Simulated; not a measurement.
# Sm2Ni4Sn4, PBE: a self-consistent calculation at fixed positions

Program: an electronic-structure code (development build), plane waves with its own PAW datasets. The cell is strained, with displaced atoms. It was generated, and needn't be a real material.

## Input

Lengths are in Å, energies in eV and positions fractional. Keys for the starting density, mixing and convergence are left out.

```yaml
crystal:
  lattice:
    - [-2.263966, 2.139103, 5.051938]
    - [4.408802, -0.022127, -0.042214]
    - [2.219712, 6.491718, -5.103578]
  atoms:
    - { symbol: Sm, position: [0.997338, 0.031582, 0.014488] }
    - { symbol: Sm, position: [0.466714, 0.983459, 0.488581] }
    - { symbol: Ni, position: [0.084786, 0.218853, 0.6084] }
    - { symbol: Ni, position: [0.578913, 0.186404, 0.104998] }
    - { symbol: Ni, position: [0.377377, 0.771809, 0.88893] }
    - { symbol: Ni, position: [0.890403, 0.791757, 0.353976] }
    - { symbol: Sn, position: [0.111592, 0.434892, 0.33892] }
    - { symbol: Sn, position: [0.532166, 0.358857, 0.796118] }
    - { symbol: Sn, position: [0.463783, 0.610088, 0.180552] }
    - { symbol: Sn, position: [0.94859, 0.658502, 0.671916] }
kpoints:
  mp_grid: { grid: [4, 5, 3], shift: [0.0, 0.0, 0.0] }
magnetization:
  spin_polarized: false
scf:
  occupations: { method: fermi_dirac }
  lower_state_search: "off"
hamiltonian:
  pseudopotentials: { kind: paw }
  xc: pbe
basis:
  ecutwfc: 420
```

## Result

- Free energy: -63938.1039 eV per cell, -6393.8104 eV per atom (its zero depends on the PAW datasets)
- Energy extrapolated to zero smearing: -63937.2375 eV per cell
- Valence electrons: 160
- k-points at the start of the run: 31
- Spin: not polarised

Electrons near each atom are the smooth valence density's integral over a sphere (radii in Å: Sm 1.40, Ni 1.38, Sn 1.40). The spheres may overlap, only waves up to 11 Å⁻¹ are summed, and the values aren't ionic charges.

| Atom | Electrons |
|---|---|
| Sm 1 | 13.66 |
| Sm 2 | 13.74 |
| Ni 3 | 18.03 |
| Ni 4 | 17.78 |
| Ni 5 | 17.85 |
| Ni 6 | 17.79 |
| Sn 7 | 12.70 |
| Sn 8 | 12.55 |
| Sn 9 | 12.77 |
| Sn 10 | 12.61 |

Long-wave Fourier components of the smooth valence density, as its integral over the cell times exp(-iG·r), in electrons:

| h k l | d, Å | Re | Im |
|---|---|---|---|
| 0 0 1 | 7.969 | -0.83 | -3.57 |
| 1 0 0 | 5.273 | -1.92 | -8.03 |
| 1 0 -1 | 5.043 | -42.9 | 0.75 |
| 1 -1 -1 | 4.068 | -11.3 | 3.94 |
| 0 1 0 | 4.011 | 7.80 | 2.88 |
| 0 0 2 | 3.985 | 2.30 | -1.87 |
| 1 0 1 | 3.950 | -19.0 | 2.91 |
| 1 -1 0 | 3.877 | 2.18 | 1.93 |
| 0 1 1 | 3.822 | 8.76 | -2.84 |
| 1 0 -2 | 3.672 | -6.00 | -3.71 |
| 1 -1 -2 | 3.413 | -7.16 | 13.4 |
| 0 1 -1 | 3.383 | -1.28 | 0.25 |
| 1 -1 1 | 3.100 | -4.19 | -3.36 |
| 0 1 2 | 3.068 | -3.17 | -12.3 |

This state isn't known to be the ground state.
